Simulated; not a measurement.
# Ga4Eu2, r2SCAN: a self-consistent calculation at fixed positions

Program: an electronic-structure code (development build), plane waves with its own PAW datasets. The cell matches entry 1524294 of the Crystallography Open Database, at 0.991 times its volume per atom.

## Input

Lengths are in Å, energies in eV and positions fractional. Keys for the starting density, mixing and convergence are left out.

```yaml
crystal:
  lattice:
    - [8.66506075, 0.0, 0.0]
    - [-2.16626519, 3.75208099, 0.0]
    - [0.0, 0.0, 4.50702815]
  atoms:
    - { symbol: Ga, position: [0.16665, 0.6667, 0.5] }
    - { symbol: Ga, position: [0.66665, 0.6667, 0.5] }
    - { symbol: Ga, position: [0.3333, 0.3333, 0.5] }
    - { symbol: Ga, position: [0.8333, 0.3333, 0.5] }
    - { symbol: Eu, position: [0.0, 0.0, 0.0] }
    - { symbol: Eu, position: [0.5, 0.0, 0.0] }
kpoints:
  mp_grid: { grid: [3, 5, 4], shift: [0.0, 0.0, 0.5] }
magnetization:
  spin_polarized: true
scf:
  occupations: { method: gaussian, width: 0.0378 }
hamiltonian:
  pseudopotentials: { kind: paw }
  xc: r2scan
basis:
  ecutwfc: 500
```

## Result

- Free energy: -32725.3108 eV per cell, -5454.2185 eV per atom (its zero depends on the PAW datasets)
- Energy extrapolated to zero smearing: -32725.3089 eV per cell
- Valence electrons: 86
- k-points at the start of the run: 30 (the crystal's symmetry wasn't imposed)
- Spin: collinear
- Total spin moment of the cell: about 0.0 μB

Electrons near each atom are the smooth valence density's integral over a sphere (radii in Å: Ga 1.40, Eu 1.40). The spheres may overlap, only waves up to 11 Å⁻¹ are summed, and the values aren't ionic charges. The spin moments are the program's own, from other spheres that don't overlap.

| Atom | Electrons | Spin moment, μB |
|---|---|---|
| Ga 1 | 12.16 | 0.00 |
| Ga 2 | 12.16 | 0.00 |
| Ga 3 | 12.16 | 0.00 |
| Ga 4 | 12.16 | 0.00 |
| Eu 5 | 14.70 | -6.83 |
| Eu 6 | 14.70 | 6.83 |

Long-wave Fourier components of the smooth valence density, as its integral over the cell times exp(-iG·r), in electrons:

| h k l | d, Å | Re | Im |
|---|---|---|---|
| 0 0 1 | 4.507 | -18.0 | 0.00 |
| 2 -1 0 | 3.752 | 2.53 | -0.01 |
| 2 0 0 | 3.752 | 2.53 | -0.01 |
| 0 1 0 | 3.752 | 2.53 | 0.00 |
| 2 -1 1 | 2.884 | 36.6 | 0.01 |
| 2 -1 -1 | 2.884 | 36.6 | 0.01 |
| 2 0 1 | 2.884 | 36.6 | 0.01 |
| 2 0 -1 | 2.884 | 36.6 | 0.01 |
| 0 1 1 | 2.884 | 36.5 | 0.00 |
| 0 1 -1 | 2.884 | 36.5 | 0.00 |
| 0 0 2 | 2.253 | 44.4 | 0.00 |
| 4 -1 0 | 2.166 | 42.8 | 0.02 |
| 2 -2 0 | 2.166 | 42.9 | 0.01 |
| 2 1 0 | 2.166 | 42.8 | 0.01 |

This state isn't known to be the ground state.
